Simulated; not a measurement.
# O6F2Rb6B2, r2SCAN: a self-consistent calculation at fixed positions

Program: an electronic-structure code (development build), plane waves with its own PAW datasets. The cell is a known structure type with other elements put in, at an estimated volume, with no exact symmetry. It was generated, and needn't be a real material.

## Input

Lengths are in Å, energies in eV and positions fractional. Keys for the starting density, mixing and convergence are left out.

```yaml
crystal:
  lattice:
    - [3.87724697, 2.27867177, 5.83655438]
    - [-4.00700165, 2.32728896, 5.90454146]
    - [-0.02277388, -4.59039086, 5.86453702]
  atoms:
    - { symbol: O, position: [0.93321, 0.730456, 0.595376] }
    - { symbol: O, position: [0.553648, 0.917986, 0.76623] }
    - { symbol: O, position: [0.753869, 0.589749, 0.918572] }
    - { symbol: O, position: [0.051701, 0.254904, 0.436758] }
    - { symbol: O, position: [0.404372, 0.096284, 0.234197] }
    - { symbol: O, position: [0.245891, 0.441987, 0.080094] }
    - { symbol: F, position: [0.033317, 0.989198, 0.986047] }
    - { symbol: F, position: [0.489696, 0.509626, 0.494119] }
    - { symbol: Rb, position: [0.335123, 0.74779, 0.172422] }
    - { symbol: Rb, position: [0.176747, 0.315421, 0.737491] }
    - { symbol: Rb, position: [0.771632, 0.156851, 0.33631] }
    - { symbol: Rb, position: [0.678139, 0.250161, 0.802747] }
    - { symbol: Rb, position: [0.812621, 0.683912, 0.241315] }
    - { symbol: Rb, position: [0.252601, 0.834885, 0.666954] }
    - { symbol: B, position: [0.76696, 0.738408, 0.745911] }
    - { symbol: B, position: [0.258692, 0.240145, 0.235406] }
kpoints:
  mp_grid: { grid: [3, 3, 3], shift: [0.0, 0.0, 0.0] }
magnetization:
  spin_polarized: false
scf:
  occupations: { method: fermi_dirac, width: 0.0573 }
hamiltonian:
  pseudopotentials: { kind: paw }
  xc: r2scan
total_charge: -2
basis:
  ecutwfc: 500
```

## Result

- Free energy: -25014.7789 eV per cell, -1563.4237 eV per atom (its zero depends on the PAW datasets)
- Energy extrapolated to zero smearing: -25014.7789 eV per cell
- Valence electrons: 112
- k-points at the start of the run: 14
- Spin: not polarised

Electrons near each atom are the smooth valence density's integral over a sphere (radii in Å: O 0.95, F 0.96, Rb 1.40, B 1.15). The spheres may overlap, only waves up to 11 Å⁻¹ are summed, and the values aren't ionic charges.

| Atom | Electrons |
|---|---|
| O 1 | 5.98 |
| O 2 | 5.72 |
| O 3 | 5.95 |
| O 4 | 5.69 |
| O 5 | 6.11 |
| O 6 | 5.78 |
| F 7 | 6.74 |
| F 8 | 6.74 |
| Rb 9 | 7.53 |
| Rb 10 | 7.51 |
| Rb 11 | 7.50 |
| Rb 12 | 7.50 |
| Rb 13 | 7.50 |
| Rb 14 | 7.52 |
| B 15 | 5.84 |
| B 16 | 5.67 |

Long-wave Fourier components of the smooth valence density, as its integral over the cell times exp(-iG·r), in electrons:

| h k l | d, Å | Re | Im |
|---|---|---|---|
| 0 1 0 | 6.442 | 0.25 | 1.64 |
| 0 0 1 | 6.415 | -0.45 | 2.06 |
| 1 0 0 | 6.319 | 0.87 | -2.43 |
| 1 1 1 | 5.868 | -1.89 | -0.70 |
| 1 1 0 | 5.431 | -2.46 | -3.37 |
| 0 1 1 | 5.422 | -1.01 | 3.82 |
| 1 0 1 | 5.379 | -4.04 | -0.59 |
| 0 1 -1 | 3.991 | 6.56 | 2.02 |
| 1 0 -1 | 3.949 | 4.48 | -2.42 |
| 1 -1 0 | 3.942 | 6.13 | -0.22 |
| 1 2 1 | 3.734 | 27.5 | -0.14 |
| 1 1 2 | 3.707 | 28.0 | 1.99 |
| 2 1 1 | 3.672 | 25.6 | -3.53 |
| 1 1 -1 | 3.383 | -3.27 | 0.64 |

This state isn't known to be the ground state.
